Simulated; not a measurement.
# Rh2Ti2O6, a composed functional: a self-consistent calculation at fixed positions

Program: an electronic-structure code (development build), plane waves with its own PAW datasets. The cell is a known structure type with other elements put in, then strained and with its atoms displaced. It was generated, and needn't be a real material.

## Input

Lengths are in Å, energies in eV and positions fractional. Keys for the starting density, mixing and convergence are left out.

```yaml
crystal:
  lattice:
    - [2.544171, 4.454155, -0.003529]
    - [-2.547381, 4.456008, 0.002301]
    - [-0.004256, -2.970702, 4.64934]
  atoms:
    - { symbol: Rh, position: [0.347928, 0.348276, 0.043185] }
    - { symbol: Rh, position: [0.640205, 0.655675, 0.951168] }
    - { symbol: Ti, position: [0.143332, 0.139051, 0.424789] }
    - { symbol: Ti, position: [0.855483, 0.856779, 0.569613] }
    - { symbol: O, position: [0.550529, 0.957334, 0.747017] }
    - { symbol: O, position: [0.223553, 0.566048, 0.73691] }
    - { symbol: O, position: [0.947469, 0.223895, 0.734878] }
    - { symbol: O, position: [0.433916, 0.045646, 0.253999] }
    - { symbol: O, position: [0.7806, 0.444802, 0.268166] }
    - { symbol: O, position: [0.061102, 0.758597, 0.257704] }
kpoints:
  mp_grid: { grid: [4, 4, 4], shift: [0.0, 0.0, 0.0] }
magnetization:
  spin_polarized: false
scf:
  occupations: { method: tetrahedron }
  lower_state_search: "off"
hamiltonian:
  pseudopotentials: { kind: paw }
  xc:
    exchange: { pbe: { weight: 1.0, kappa: 0.676, mu: 0.1544 } }
    correlation: pbesol
basis:
  ecutwfc: 420
```

## Result

- Free energy: -21070.5866 eV per cell, -2107.0587 eV per atom (its zero depends on the PAW datasets)
- Valence electrons: 94
- k-points at the start of the run: 36
- Spin: not polarised

Electrons near each atom are the smooth valence density's integral over a sphere (radii in Å: Rh 1.40, Ti 1.40, O 0.95). The spheres may overlap, only waves up to 11 Å⁻¹ are summed, and the values aren't ionic charges.

| Atom | Electrons |
|---|---|
| Rh 1 | 16.45 |
| Rh 2 | 16.42 |
| Ti 3 | 11.97 |
| Ti 4 | 11.95 |
| O 5 | 5.72 |
| O 6 | 5.73 |
| O 7 | 5.71 |
| O 8 | 5.73 |
| O 9 | 5.73 |
| O 10 | 5.71 |

Long-wave Fourier components of the smooth valence density, as its integral over the cell times exp(-iG·r), in electrons:

| h k l | d, Å | Re | Im |
|---|---|---|---|
| 0 0 1 | 4.649 | 7.43 | 0.17 |
| 1 1 -1 | 4.244 | -2.29 | -0.42 |
| 0 1 0 | 4.218 | -2.22 | 0.63 |
| 1 0 0 | 4.210 | -3.03 | -1.31 |
| 1 1 0 | 3.754 | -14.7 | -0.62 |
| 1 0 -1 | 3.736 | -15.6 | -0.10 |
| 0 1 -1 | 3.731 | -14.3 | -0.18 |
| 1 1 -2 | 2.746 | -25.1 | 0.88 |
| 0 1 1 | 2.740 | -24.1 | 0.33 |
| 1 0 1 | 2.735 | -26.1 | -1.46 |
| 1 2 -1 | 2.566 | 19.8 | 0.19 |
| 2 1 -1 | 2.565 | 20.6 | 0.68 |
| 1 -1 0 | 2.546 | 18.4 | 0.47 |
| 1 1 1 | 2.364 | -4.67 | 0.69 |

This state isn't known to be the ground state.
